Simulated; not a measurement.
# NiSnF6, r2SCAN +U: a self-consistent calculation at fixed positions

Program: an electronic-structure code (development build), plane waves with its own PAW datasets. The cell matches entry 1537436 of the Crystallography Open Database, at 1.002 times its volume per atom.

## Input

Lengths are in Å, energies in eV and positions fractional. Keys for the starting density, mixing and convergence are left out.

```yaml
crystal:
  lattice:
    - [2.5780864, 1.48845458, 4.59138573]
    - [-2.5780864, 1.48845458, 4.59138573]
    - [0.0, -2.97691917, 4.59138573]
  atoms:
    - { symbol: Ni, position: [0.5, 0.5, 0.5] }
    - { symbol: Sn, position: [0.0, 0.0, 0.0] }
    - { symbol: F, position: [0.421, 0.809, 0.019] }
    - { symbol: F, position: [0.019, 0.421, 0.809] }
    - { symbol: F, position: [0.809, 0.019, 0.421] }
    - { symbol: F, position: [0.579, 0.191, 0.981] }
    - { symbol: F, position: [0.981, 0.579, 0.191] }
    - { symbol: F, position: [0.191, 0.981, 0.579] }
kpoints:
  mp_grid: { grid: [4, 4, 4], shift: [0.5, 0.5, 0.5] }
magnetization:
  spin_polarized: true
scf:
  occupations: { method: fermi_dirac, width: 0.0798 }
hamiltonian:
  pseudopotentials: { kind: paw }
  xc: r2scan
  hubbard:
    projectors: all-electron-ortho-atomic
    sites: [{ species: Ni, l: d, u: 5.92, j: 0.73 }]
total_charge: 2
basis:
  ecutwfc: 500
```

## Result

- Free energy: -16746.5525 eV per cell, -2093.3191 eV per atom (its zero depends on the PAW datasets)
- Energy extrapolated to zero smearing: -16746.5059 eV per cell
- Valence electrons: 72
- k-points at the start of the run: 12
- Spin: collinear
- Total spin moment of the cell: about 4.0 μB

Electrons near each atom are the smooth valence density's integral over a sphere (radii in Å: Ni 1.38, Sn 1.40, F 0.96). The spheres may overlap, only waves up to 11 Å⁻¹ are summed, and the values aren't ionic charges. The spin moments are the program's own, from other spheres that don't overlap.

| Atom | Electrons | Spin moment, μB |
|---|---|---|
| Ni 1 | 16.19 | 1.91 |
| Sn 2 | 12.76 | -0.01 |
| F 3 | 6.56 | 0.33 |
| F 4 | 6.56 | 0.33 |
| F 5 | 6.56 | 0.33 |
| F 6 | 6.56 | 0.33 |
| F 7 | 6.56 | 0.33 |
| F 8 | 6.56 | 0.33 |

Eigenvalues of the Hubbard occupation matrices (spin up; spin down):

- Ni 1 3d: 1.00 1.00 1.00 1.00 1.00; 0.03 0.03 0.99 1.00 1.00

Long-wave Fourier components of the smooth valence density, as its integral over the cell times exp(-iG·r), in electrons:

| h k l | d, Å | Re | Im |
|---|---|---|---|
| 1 1 1 | 4.591 | -4.70 | 0.00 |
| 0 0 1 | 4.248 | 0.89 | 0.00 |
| 1 0 0 | 4.248 | 0.89 | 0.00 |
| 0 1 0 | 4.248 | 0.89 | 0.00 |
| 1 0 1 | 3.747 | 19.6 | 0.00 |
| 0 1 1 | 3.747 | 19.6 | 0.00 |
| 1 1 0 | 3.747 | 19.6 | 0.00 |
| 1 1 2 | 2.727 | 23.6 | 0.00 |
| 2 1 1 | 2.727 | 23.6 | 0.00 |
| 1 2 1 | 2.727 | 23.6 | 0.00 |
| 0 1 -1 | 2.578 | 6.40 | 0.00 |
| 1 0 -1 | 2.578 | 6.40 | 0.00 |
| 1 -1 0 | 2.578 | 6.40 | 0.00 |
| 2 1 2 | 2.345 | -9.69 | 0.00 |

This state isn't known to be the ground state.
